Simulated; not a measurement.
# Ir3YB2, a composed functional +U: a self-consistent calculation at fixed positions

Program: an electronic-structure code (development build), plane waves with its own PAW datasets. The cell is a known structure type with other elements put in, then strained and with its atoms displaced. It was generated, and needn't be a real material.

## Input

Lengths are in Å, energies in eV and positions fractional. Keys for the starting density, mixing and convergence are left out.

```yaml
crystal:
  lattice:
    - [4.927225, -0.008421, -0.029468]
    - [-2.470905, 4.318677, -0.094954]
    - [-0.020598, -0.088533, 3.438035]
  atoms:
    - { symbol: Ir, position: [0.502592, 0.018078, 0.461898] }
    - { symbol: Ir, position: [0.506061, 0.516857, 0.451585] }
    - { symbol: Ir, position: [0.024357, 0.520249, 0.486688] }
    - { symbol: "Y", position: [0.993768, 0.998467, 0.016119] }
    - { symbol: B, position: [0.363929, 0.681009, 0.002975] }
    - { symbol: B, position: [0.644663, 0.319607, 0.03001] }
kpoints:
  mp_grid: { grid: [4, 4, 5], shift: [0.0, 0.0, 0.0] }
magnetization:
  spin_polarized: false
scf:
  occupations: { method: fermi_dirac, width: 0.0374 }
  lower_state_search: "off"
hamiltonian:
  pseudopotentials: { kind: paw }
  xc: { exchange: { pbe: 0.68, rpw86: 0.32 }, correlation: pbe }
  hubbard: { projectors: atomic, sites: [{ species: Ir, l: d, u_eff: 3.92 }] }
basis:
  ecutwfc: 420
```

## Result

- Free energy: -40048.6786 eV per cell, -6674.7798 eV per atom (its zero depends on the PAW datasets)
- Energy extrapolated to zero smearing: -40048.6692 eV per cell
- Valence electrons: 68
- k-points at the start of the run: 42
- Spin: not polarised

Electrons near each atom are the smooth valence density's integral over a sphere (radii in Å: Ir 1.40, Y 1.40, B 1.15). The spheres may overlap, only waves up to 11 Å⁻¹ are summed, and the values aren't ionic charges.

| Atom | Electrons |
|---|---|
| Ir 1 | 16.97 |
| Ir 2 | 17.02 |
| Ir 3 | 16.81 |
| Y 4 | 9.12 |
| B 5 | 3.28 |
| B 6 | 3.29 |

Eigenvalues of the Hubbard occupation matrices (for one spin):

- Ir 1 5d: 0.86 0.87 0.89 0.92 0.93
- Ir 2 5d: 0.86 0.86 0.89 0.92 0.93
- Ir 3 5d: 0.86 0.86 0.88 0.91 0.94

Long-wave Fourier components of the smooth valence density, as its integral over the cell times exp(-iG·r), in electrons:

| h k l | d, Å | Re | Im |
|---|---|---|---|
| 0 1 0 | 4.310 | -7.22 | 1.63 |
| 1 -1 0 | 4.285 | -7.31 | 0.21 |
| 1 0 0 | 4.271 | -8.31 | -0.90 |
| 0 0 1 | 3.434 | -23.6 | -8.05 |
| 0 1 -1 | 2.756 | 12.7 | -1.97 |
| 1 0 -1 | 2.724 | 11.4 | -2.73 |
| 1 -1 1 | 2.700 | 12.5 | 0.02 |
| 1 -1 -1 | 2.660 | 12.6 | 0.39 |
| 1 0 1 | 2.631 | 11.4 | 4.78 |
| 0 1 1 | 2.621 | 11.9 | -0.04 |
| 1 -2 0 | 2.486 | -2.04 | -2.30 |
| 1 1 0 | 2.478 | -2.03 | 2.33 |
| 2 -1 0 | 2.463 | -2.22 | 2.02 |
| 0 2 0 | 2.155 | 21.4 | -4.45 |

This state isn't known to be the ground state.
